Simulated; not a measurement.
# Mo2O8Cl2Fe2, a composed functional: a self-consistent calculation at fixed positions

Program: an electronic-structure code (development build), plane waves with its own PAW datasets. The cell is a slab in vacuum. It was generated, and needn't be a real material.

## Input

Lengths are in Å, energies in eV and positions fractional. Keys for the starting density, mixing and convergence are left out.

```yaml
crystal:
  lattice:
    - [6.377505, 0.0, 0.0]
    - [6.9e-05, -8.236404, 0.0]
    - [0.0, 0.0, 20.54920612]
  atoms:
    - { symbol: Mo, position: [0.259023, 0.445409, 0.56812781] }
    - { symbol: Mo, position: [0.760754, 0.125921, 0.46901903] }
    - { symbol: O, position: [0.971609, 0.056186, 0.51233172] }
    - { symbol: O, position: [0.265106, 0.232569, 0.56721996] }
    - { symbol: O, position: [0.543384, 0.054548, 0.51085315] }
    - { symbol: O, position: [0.240265, 0.856043, 0.45332692] }
    - { symbol: O, position: [0.04691, 0.519597, 0.52658767] }
    - { symbol: O, position: [0.761969, 0.708329, 0.58635872] }
    - { symbol: O, position: [0.479529, 0.521073, 0.52818916] }
    - { symbol: O, position: [0.753549, 0.329445, 0.47106976] }
    - { symbol: Cl, position: [0.251469, 0.227594, 0.41364128] }
    - { symbol: Cl, position: [0.742631, 0.701925, 0.42689163] }
    - { symbol: Fe, position: [0.257223, 0.02737, 0.52329198] }
    - { symbol: Fe, position: [0.757576, 0.542097, 0.51455928] }
kpoints:
  mp_grid: { grid: [3, 3, 1], shift: [0.0, 0.5, 0.0] }
magnetization:
  spin_polarized: false
scf:
  occupations: { method: cold, width: 0.0113 }
  lower_state_search: "off"
hamiltonian:
  pseudopotentials: { kind: paw }
  xc: { exchange: pbe, correlation: lyp }
efield:
  axis: 3
  dipole_correction: true
  amplitude: 0.187
basis:
  ecutwfc: 420
```

## Result

- Free energy: -25566.7985 eV per cell, -1826.1999 eV per atom (its zero depends on the PAW datasets)
- Energy extrapolated to zero smearing: -25566.7979 eV per cell
- Valence electrons: 122
- k-points at the start of the run: 5
- Spin: not polarised

Electrons near each atom are the smooth valence density's integral over a sphere (radii in Å: Mo 1.40, O 0.95, Cl 1.28, Fe 1.40). The spheres may overlap, only waves up to 11 Å⁻¹ are summed, and the values aren't ionic charges.

| Atom | Electrons |
|---|---|
| Mo 1 | 14.06 |
| Mo 2 | 14.30 |
| O 3 | 5.80 |
| O 4 | 5.75 |
| O 5 | 5.78 |
| O 6 | 5.27 |
| O 7 | 5.79 |
| O 8 | 5.29 |
| O 9 | 5.78 |
| O 10 | 5.82 |
| Cl 11 | 6.05 |
| Cl 12 | 6.09 |
| Fe 13 | 16.11 |
| Fe 14 | 16.36 |

Long-wave Fourier components of the smooth valence density, as its integral over the cell times exp(-iG·r), in electrons:

| h k l | d, Å | Re | Im |
|---|---|---|---|
| 0 0 1 | 20.549 | -115 | 5.64 |
| 0 0 2 | 10.275 | 97.1 | -10.7 |
| 0 1 0 | 8.236 | -4.31 | -14.8 |
| 0 1 1 | 7.645 | 2.55 | 6.95 |
| 0 1 -1 | 7.645 | 3.92 | 21.5 |
| 0 0 3 | 6.850 | -72.6 | 14.7 |
| 0 1 2 | 6.426 | 0.41 | 0.23 |
| 0 1 -2 | 6.426 | -1.17 | -25.8 |
| 1 0 0 | 6.378 | 0.10 | 0.03 |
| 1 0 1 | 6.091 | 5.80 | -1.48 |
| 1 0 -1 | 6.091 | -6.12 | -0.59 |
| 1 0 2 | 5.418 | -11.2 | 4.60 |
| 1 0 -2 | 5.418 | 11.8 | 2.89 |
| 0 1 3 | 5.266 | -3.46 | -5.40 |

This state isn't known to be the ground state.
